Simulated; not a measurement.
# Mg2Zn4O8, a composed functional: a self-consistent calculation at fixed positions

Program: an electronic-structure code (development build), plane waves with its own PAW datasets. The cell is a known structure type with other elements put in, then strained and with its atoms displaced. It was generated, and needn't be a real material.

## Input

Lengths are in Å, energies in eV and positions fractional. Keys for the starting density, mixing and convergence are left out.

```yaml
crystal:
  lattice:
    - [0.091917, 3.999967, 4.186824]
    - [4.387955, -0.06718, 4.345922]
    - [4.403366, 4.174475, -0.082591]
  atoms:
    - { symbol: Mg, position: [0.974086, 0.016349, 0.97512] }
    - { symbol: Mg, position: [0.231574, 0.230492, 0.281358] }
    - { symbol: Zn, position: [0.628648, 0.622233, 0.615211] }
    - { symbol: Zn, position: [0.135098, 0.626953, 0.632905] }
    - { symbol: Zn, position: [0.605937, 0.615399, 0.106777] }
    - { symbol: Zn, position: [0.666008, 0.116671, 0.601455] }
    - { symbol: O, position: [0.358322, 0.381397, 0.397215] }
    - { symbol: O, position: [0.373384, 0.889024, 0.869553] }
    - { symbol: O, position: [0.395912, 0.370163, 0.869764] }
    - { symbol: O, position: [0.885588, 0.366047, 0.882287] }
    - { symbol: O, position: [0.866471, 0.385714, 0.365095] }
    - { symbol: O, position: [0.867556, 0.880795, 0.894713] }
    - { symbol: O, position: [0.400498, 0.845463, 0.380963] }
    - { symbol: O, position: [0.859584, 0.862299, 0.379255] }
kpoints:
  mp_grid: { grid: [4, 4, 4], shift: [0.0, 0.0, 0.0] }
magnetization:
  spin_polarized: false
scf:
  occupations: { method: methfessel_paxton, width: 0.1021 }
  lower_state_search: "off"
hamiltonian:
  pseudopotentials: { kind: paw }
  xc: { exchange: { rpbe: 0.33, pbe: 0.67 }, correlation: lda }
basis:
  ecutwfc: 420
```

## Result

- Free energy: -21893.6435 eV per cell, -1563.8317 eV per atom (its zero depends on the PAW datasets)
- Energy extrapolated to zero smearing: -21893.6425 eV per cell
- Valence electrons: 116
- k-points at the start of the run: 36
- Spin: not polarised

Electrons near each atom are the smooth valence density's integral over a sphere (radii in Å: Mg 1.40, Zn 1.40, O 0.95). The spheres may overlap, only waves up to 11 Å⁻¹ are summed, and the values aren't ionic charges.

| Atom | Electrons |
|---|---|
| Mg 1 | 11.35 |
| Mg 2 | 10.29 |
| Zn 3 | 11.70 |
| Zn 4 | 11.44 |
| Zn 5 | 11.52 |
| Zn 6 | 11.47 |
| O 7 | 5.64 |
| O 8 | 5.63 |
| O 9 | 5.59 |
| O 10 | 5.68 |
| O 11 | 5.74 |
| O 12 | 5.74 |
| O 13 | 5.68 |
| O 14 | 5.62 |

Long-wave Fourier components of the smooth valence density, as its integral over the cell times exp(-iG·r), in electrons:

| h k l | d, Å | Re | Im |
|---|---|---|---|
| 0 0 1 | 5.022 | -8.08 | 7.22 |
| 0 1 0 | 4.994 | -5.75 | 5.61 |
| 1 1 1 | 4.886 | -5.31 | -3.61 |
| 1 0 0 | 4.748 | -5.10 | 8.94 |
| 0 1 1 | 4.348 | 0.14 | 0.77 |
| 1 1 0 | 4.302 | 3.43 | -1.59 |
| 1 0 1 | 4.115 | 0.72 | 2.87 |
| 1 2 1 | 3.087 | 13.6 | 3.80 |
| 0 1 -1 | 3.063 | 14.0 | -0.64 |
| 1 0 -1 | 3.030 | 13.2 | -0.15 |
| 1 1 2 | 3.028 | 14.6 | -2.11 |
| 1 -1 0 | 2.950 | 14.5 | 6.41 |
| 2 1 1 | 2.891 | 12.2 | 4.50 |
| 1 2 0 | 2.636 | 13.5 | 17.4 |

This state isn't known to be the ground state.
